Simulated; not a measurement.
# ITmO4Bi2, a composed functional: a self-consistent calculation at fixed positions

Program: an electronic-structure code (development build), plane waves with its own PAW datasets. The cell is a slab in vacuum. It was generated, and needn't be a real material.

## Input

Lengths are in Å, energies in eV and positions fractional. Keys for the starting density, mixing and convergence are left out.

```yaml
crystal:
  lattice:
    - [3.818045, 0.0, 0.0]
    - [0.000129, 3.817607, 0.0]
    - [0.0, 0.0, 17.771819]
  atoms:
    - { symbol: I, position: [0.039078, 0.988681, 0.459608] }
    - { symbol: Tm, position: [0.97095, 0.023424, 0.199202] }
    - { symbol: O, position: [0.497988, 0.031273, 0.132322] }
    - { symbol: O, position: [0.006773, 0.511464, 0.131433] }
    - { symbol: O, position: [0.533281, 0.02615, 0.276121] }
    - { symbol: O, position: [0.008862, 0.47244, 0.274576] }
    - { symbol: Bi, position: [0.513121, 0.497272, 0.06976] }
    - { symbol: Bi, position: [0.490421, 0.476786, 0.342829] }
kpoints:
  mp_grid: { grid: [5, 5, 1], shift: [0.0, 0.0, 0.0] }
magnetization:
  spin_polarized: true
scf:
  occupations: { method: fermi_dirac }
hamiltonian:
  pseudopotentials: { kind: paw }
  xc: { exchange: r2scan, correlation: pbe }
basis:
  ecutwfc: 500
```

## Result

- Free energy: -47545.3967 eV per cell, -5943.1746 eV per atom (its zero depends on the PAW datasets)
- Energy extrapolated to zero smearing: -47545.3603 eV per cell
- Valence electrons: 94
- k-points at the start of the run: 13
- Spin: collinear
- Total spin moment of the cell: about 2.0 μB

Electrons near each atom are the smooth valence density's integral over a sphere (radii in Å: I 1.40, Tm 1.40, O 0.95, Bi 1.40). The spheres may overlap, only waves up to 11 Å⁻¹ are summed, and the values aren't ionic charges. The spin moments are the program's own, from other spheres that don't overlap.

| Atom | Electrons | Spin moment, μB |
|---|---|---|
| I 1 | 15.09 | 0.01 |
| Tm 2 | 21.04 | 1.93 |
| O 3 | 5.80 | 0.00 |
| O 4 | 5.78 | 0.00 |
| O 5 | 5.80 | 0.02 |
| O 6 | 5.77 | 0.02 |
| Bi 7 | 12.83 | 0.00 |
| Bi 8 | 12.74 | 0.00 |

Long-wave Fourier components of the smooth valence density, as its integral over the cell times exp(-iG·r), in electrons:

| h k l | d, Å | Re | Im |
|---|---|---|---|
| 0 0 1 | 17.772 | 2.13 | -64.7 |
| 0 0 2 | 8.886 | -12.4 | -11.1 |
| 0 0 3 | 5.924 | -15.8 | -9.21 |
| 0 0 4 | 4.443 | 1.16 | 6.22 |
| 1 0 0 | 3.818 | 9.90 | 0.97 |
| 0 1 0 | 3.818 | 10.2 | -5.61 |
| 1 0 1 | 3.733 | -6.46 | -2.95 |
| 1 0 -1 | 3.733 | -11.8 | 11.9 |
| 0 1 1 | 3.732 | -15.2 | -8.71 |
| 0 1 -1 | 3.732 | -4.12 | 6.40 |
| 0 0 5 | 3.554 | -6.10 | -7.83 |
| 1 0 2 | 3.508 | -2.46 | -11.0 |
| 1 0 -2 | 3.508 | -9.89 | 1.15 |
| 0 1 2 | 3.508 | -6.89 | -0.84 |

This state isn't known to be the ground state. An open f shell has many self-consistent states, and a run often ends in a higher one.
